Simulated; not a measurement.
# CsK4As3, r2SCAN: a self-consistent calculation at fixed positions

Program: an electronic-structure code (development build), plane waves with its own PAW datasets. The cell is a known structure type with other elements put in, then strained and with its atoms displaced. It was generated, and needn't be a real material.

## Input

Lengths are in Å, energies in eV and positions fractional. Keys for the starting density, mixing and convergence are left out.

```yaml
crystal:
  lattice:
    - [4.655003, 0.03282, 0.072802]
    - [0.03282, 4.77953, 0.037706]
    - [0.174554, 0.090406, 11.241908]
  atoms:
    - { symbol: Cs, position: [0.988809, 0.016715, 0.492124] }
    - { symbol: K, position: [0.006271, 0.481667, 0.158459] }
    - { symbol: K, position: [0.49494, 0.017527, 0.154411] }
    - { symbol: K, position: [0.992039, 0.520596, 0.851069] }
    - { symbol: K, position: [0.486159, 0.985627, 0.840278] }
    - { symbol: As, position: [0.510222, 0.528233, 0.304933] }
    - { symbol: As, position: [0.496727, 0.499827, 0.706342] }
    - { symbol: As, position: [0.001302, 0.001775, 0.997633] }
kpoints:
  mp_grid: { grid: [4, 4, 2], shift: [0.0, 0.5, 0.5] }
magnetization:
  spin_polarized: false
scf:
  occupations: { method: fermi_dirac }
  lower_state_search: "off"
hamiltonian:
  pseudopotentials: { kind: paw }
  xc: r2scan
basis:
  ecutwfc: 500
```

## Result

- Free energy: -26446.8539 eV per cell, -3305.8567 eV per atom (its zero depends on the PAW datasets)
- Energy extrapolated to zero smearing: -26446.6221 eV per cell
- Valence electrons: 90
- k-points at the start of the run: 16
- Spin: not polarised

Electrons near each atom are the smooth valence density's integral over a sphere (radii in Å: Cs 1.40, K 1.40, As 1.40). The spheres may overlap, only waves up to 11 Å⁻¹ are summed, and the values aren't ionic charges.

| Atom | Electrons |
|---|---|
| Cs 1 | 6.68 |
| K 2 | 8.01 |
| K 3 | 8.01 |
| K 4 | 8.03 |
| K 5 | 8.04 |
| As 6 | 13.94 |
| As 7 | 13.94 |
| As 8 | 14.18 |

Long-wave Fourier components of the smooth valence density, as its integral over the cell times exp(-iG·r), in electrons:

| h k l | d, Å | Re | Im |
|---|---|---|---|
| 0 0 1 | 11.237 | 16.5 | 0.00 |
| 0 0 2 | 5.618 | -12.8 | 2.69 |
| 0 1 0 | 4.779 | -6.92 | 1.48 |
| 1 0 0 | 4.653 | -7.10 | 0.10 |
| 0 1 1 | 4.423 | 14.3 | -0.51 |
| 0 1 -1 | 4.373 | 15.0 | -0.19 |
| 1 0 1 | 4.347 | 15.9 | -1.69 |
| 1 0 -1 | 4.253 | 14.2 | -0.37 |
| 0 0 3 | 3.746 | 2.29 | -1.60 |
| 0 1 2 | 3.668 | 29.9 | -2.86 |
| 1 0 2 | 3.639 | 33.6 | -0.03 |
| 0 1 -2 | 3.612 | 36.9 | -1.20 |
| 1 0 -2 | 3.530 | 34.6 | 0.27 |
| 1 1 0 | 3.357 | 13.8 | -3.20 |

This state isn't known to be the ground state.
